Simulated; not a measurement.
# SeS6, B3LYP: a self-consistent calculation at fixed positions

Program: an electronic-structure code (development build), plane waves with its own PAW datasets. The system is an isolated atom, molecule or cluster in a periodic box.

## Input

Lengths are in Å, energies in eV and positions fractional. Keys for the starting density, mixing and convergence are left out.

```yaml
crystal:
  lattice:
    - [14.474126, 0.0, 0.0]
    - [0.0, 14.474126, 0.0]
    - [0.0, 0.0, 14.474126]
  atoms:
    - { symbol: Se, position: [0.5, 0.5, 0.5] }
    - { symbol: S, position: [0.630940512, 0.5, 0.5] }
    - { symbol: S, position: [0.5, 0.630940512, 0.5] }
    - { symbol: S, position: [0.369059488, 0.5, 0.5] }
    - { symbol: S, position: [0.5, 0.369059488, 0.5] }
    - { symbol: S, position: [0.5, 0.5, 0.630940512] }
    - { symbol: S, position: [0.5, 0.5, 0.369059488] }
kpoints:
  mp_grid: { grid: [1, 1, 1], shift: [0, 0, 0] }
magnetization:
  spin_polarized: false
scf:
  occupations: { method: fermi_dirac }
hamiltonian:
  pseudopotentials: { kind: paw }
  xc: b3lyp
basis:
  ecutwfc: 420
```

## Result

- Free energy: -10902.1358 eV per cell, -1557.4480 eV per atom (its zero depends on the PAW datasets)
- Valence electrons: 52
- k-points at the start of the run: 1
- Spin: not polarised

Electrons near each atom are the smooth valence density's integral over a sphere (radii in Å: Se 1.40, S 1.32). The spheres may overlap, only waves up to 11 Å⁻¹ are summed, and the values aren't ionic charges.

| Atom | Electrons |
|---|---|
| Se 1 | 18.92 |
| S 2 | 5.64 |
| S 3 | 5.64 |
| S 4 | 5.64 |
| S 5 | 5.64 |
| S 6 | 5.64 |
| S 7 | 5.64 |

Long-wave Fourier components of the smooth valence density, as its integral over the cell times exp(-iG·r), in electrons:

| h k l | d, Å | Re | Im |
|---|---|---|---|
| 0 0 1 | 14.474 | -46.6 | 0.00 |
| 0 1 0 | 14.474 | -46.6 | 0.00 |
| 1 0 0 | 14.474 | -46.6 | 0.00 |
| 0 1 1 | 10.235 | 41.6 | 0.00 |
| 0 1 -1 | 10.235 | 41.6 | 0.00 |
| 1 0 1 | 10.235 | 41.6 | 0.00 |
| 1 0 -1 | 10.235 | 41.6 | 0.00 |
| 1 1 0 | 10.235 | 41.6 | 0.00 |
| 1 -1 0 | 10.235 | 41.6 | 0.00 |
| 1 1 1 | 8.357 | -36.9 | 0.00 |
| 1 1 -1 | 8.357 | -36.9 | 0.00 |
| 1 -1 1 | 8.357 | -36.9 | 0.00 |
| 1 -1 -1 | 8.357 | -36.9 | 0.00 |
| 0 0 2 | 7.237 | 34.5 | 0.00 |

This state isn't known to be the ground state.
